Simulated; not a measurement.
# P2Na4Be, BLYP: a self-consistent calculation at fixed positions

Program: an electronic-structure code (development build), plane waves with its own PAW datasets. The cell is a known structure type with other elements put in, at an estimated volume. It was generated, and needn't be a real material.

## Input

Lengths are in Å, energies in eV and positions fractional. Keys for the starting density, mixing and convergence are left out.

```yaml
crystal:
  lattice:
    - [4.951921, 0.0, 0.0]
    - [-2.47596, 4.288489, 0.0]
    - [0.0, -2.85899, 7.423743]
  atoms:
    - { symbol: P, position: [0.07885, 0.1577, 0.23655] }
    - { symbol: P, position: [0.92115, 0.8423, 0.76345] }
    - { symbol: Na, position: [0.37662, 0.75324, 0.12986] }
    - { symbol: Na, position: [0.62338, 0.24676, 0.87014] }
    - { symbol: Na, position: [0.20862, 0.41724, 0.62586] }
    - { symbol: Na, position: [0.79138, 0.58276, 0.37414] }
    - { symbol: Be, position: [0.0, 0.0, 0.0] }
kpoints:
  mp_grid: { grid: [4, 5, 3], shift: [0.0, 0.5, 0.0] }
magnetization:
  spin_polarized: false
scf:
  occupations: { method: fermi_dirac }
  lower_state_search: "off"
hamiltonian:
  pseudopotentials: { kind: paw }
  xc: blyp
basis:
  ecutwfc: 420
```

## Result

- Free energy: -7572.7428 eV per cell, -1081.8204 eV per atom (its zero depends on the PAW datasets)
- Energy extrapolated to zero smearing: -7572.7426 eV per cell
- Valence electrons: 48
- k-points at the start of the run: 31
- Spin: not polarised

Electrons near each atom are the smooth valence density's integral over a sphere (radii in Å: P 1.39, Na 1.40, Be 1.31). The spheres may overlap, only waves up to 11 Å⁻¹ are summed, and the values aren't ionic charges.

| Atom | Electrons |
|---|---|
| P 1 | 4.71 |
| P 2 | 4.71 |
| Na 3 | 8.28 |
| Na 4 | 8.28 |
| Na 5 | 8.27 |
| Na 6 | 8.27 |
| Be 7 | 2.98 |

Long-wave Fourier components of the smooth valence density, as its integral over the cell times exp(-iG·r), in electrons:

| h k l | d, Å | Re | Im |
|---|---|---|---|
| 0 0 1 | 7.424 | 2.08 | 0.00 |
| 0 1 -1 | 4.211 | 0.05 | 0.00 |
| 1 0 0 | 4.211 | 0.05 | 0.00 |
| 1 -1 0 | 4.211 | 0.05 | 0.00 |
| 1 -1 1 | 4.002 | -8.04 | 0.00 |
| 1 0 -1 | 4.002 | -8.04 | 0.00 |
| 0 1 0 | 4.002 | -8.04 | 0.00 |
| 0 0 2 | 3.712 | -5.72 | 0.00 |
| 0 1 -2 | 3.397 | -7.99 | 0.00 |
| 1 0 1 | 3.397 | -7.99 | 0.00 |
| 1 -1 -1 | 3.397 | -7.99 | 0.00 |
| 1 -1 2 | 3.089 | 20.6 | 0.00 |
| 0 1 1 | 3.089 | 20.6 | 0.00 |
| 1 0 -2 | 3.089 | 20.6 | 0.00 |

This state isn't known to be the ground state.
